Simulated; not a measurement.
# As2Pt2La2, r2SCAN: a self-consistent calculation at fixed positions

Program: an electronic-structure code (development build), plane waves with its own PAW datasets. The cell is a known structure type with other elements put in, at an estimated volume, with no exact symmetry. It was generated, and needn't be a real material.

## Input

Lengths are in Å, energies in eV and positions fractional. Keys for the starting density, mixing and convergence are left out.

```yaml
crystal:
  lattice:
    - [0.01154369, 4.20542933, -0.08807371]
    - [4.20895463, 0.01154369, -0.11575883]
    - [2.3169128, 2.26572269, -7.31060809]
  atoms:
    - { symbol: As, position: [0.011969, 0.990736, 0.005098] }
    - { symbol: As, position: [0.793106, 0.248561, 0.504434] }
    - { symbol: Pt, position: [0.150108, 0.183939, 0.674997] }
    - { symbol: Pt, position: [0.94274, 0.43248, 0.153954] }
    - { symbol: La, position: [0.575862, 0.570078, 0.833152] }
    - { symbol: La, position: [0.300603, 0.840088, 0.344843] }
kpoints:
  mp_grid: { grid: [5, 5, 3], shift: [0.0, 0.5, 0.5] }
magnetization:
  spin_polarized: false
scf:
  occupations: { method: fermi_dirac }
  lower_state_search: "off"
hamiltonian:
  pseudopotentials: { kind: paw }
  xc: r2scan
basis:
  ecutwfc: 500
```

## Result

- Free energy: -47339.7828 eV per cell, -7889.9638 eV per atom (its zero depends on the PAW datasets)
- Energy extrapolated to zero smearing: -47339.7437 eV per cell
- Valence electrons: 88
- k-points at the start of the run: 38
- Spin: not polarised

Electrons near each atom are the smooth valence density's integral over a sphere (radii in Å: As 1.40, Pt 1.40, La 1.40). The spheres may overlap, only waves up to 11 Å⁻¹ are summed, and the values aren't ionic charges.

| Atom | Electrons |
|---|---|
| As 1 | 14.75 |
| As 2 | 14.62 |
| Pt 3 | 17.38 |
| Pt 4 | 17.37 |
| La 5 | 8.25 |
| La 6 | 8.24 |

Long-wave Fourier components of the smooth valence density, as the integral over the cell of the density times exp(-iG·r), in electrons:

| h k l | d, Å | Re | Im |
|---|---|---|---|
| 0 0 1 | 7.196 | 1.31 | 1.41 |
| 0 1 1 | 4.097 | 6.53 | 20.7 |
| 1 0 1 | 4.081 | 16.8 | -6.85 |
| 1 0 0 | 3.989 | 28.3 | 1.44 |
| 0 1 0 | 3.976 | 2.86 | -21.4 |
| 0 0 2 | 3.598 | 5.99 | -14.0 |
| 0 1 2 | 3.253 | -6.10 | -0.17 |
| 1 0 2 | 3.230 | 6.85 | -7.28 |
| 1 0 -1 | 3.096 | 3.26 | 4.03 |
| 0 1 -1 | 3.077 | -7.84 | 4.83 |
| 1 1 1 | 2.978 | 0.52 | 3.89 |
| 1 -1 0 | 2.967 | 0.18 | 3.36 |
| 1 1 2 | 2.822 | 13.6 | 21.4 |
| 1 -1 -1 | 2.752 | 14.0 | -26.1 |

This state isn't known to be the ground state.
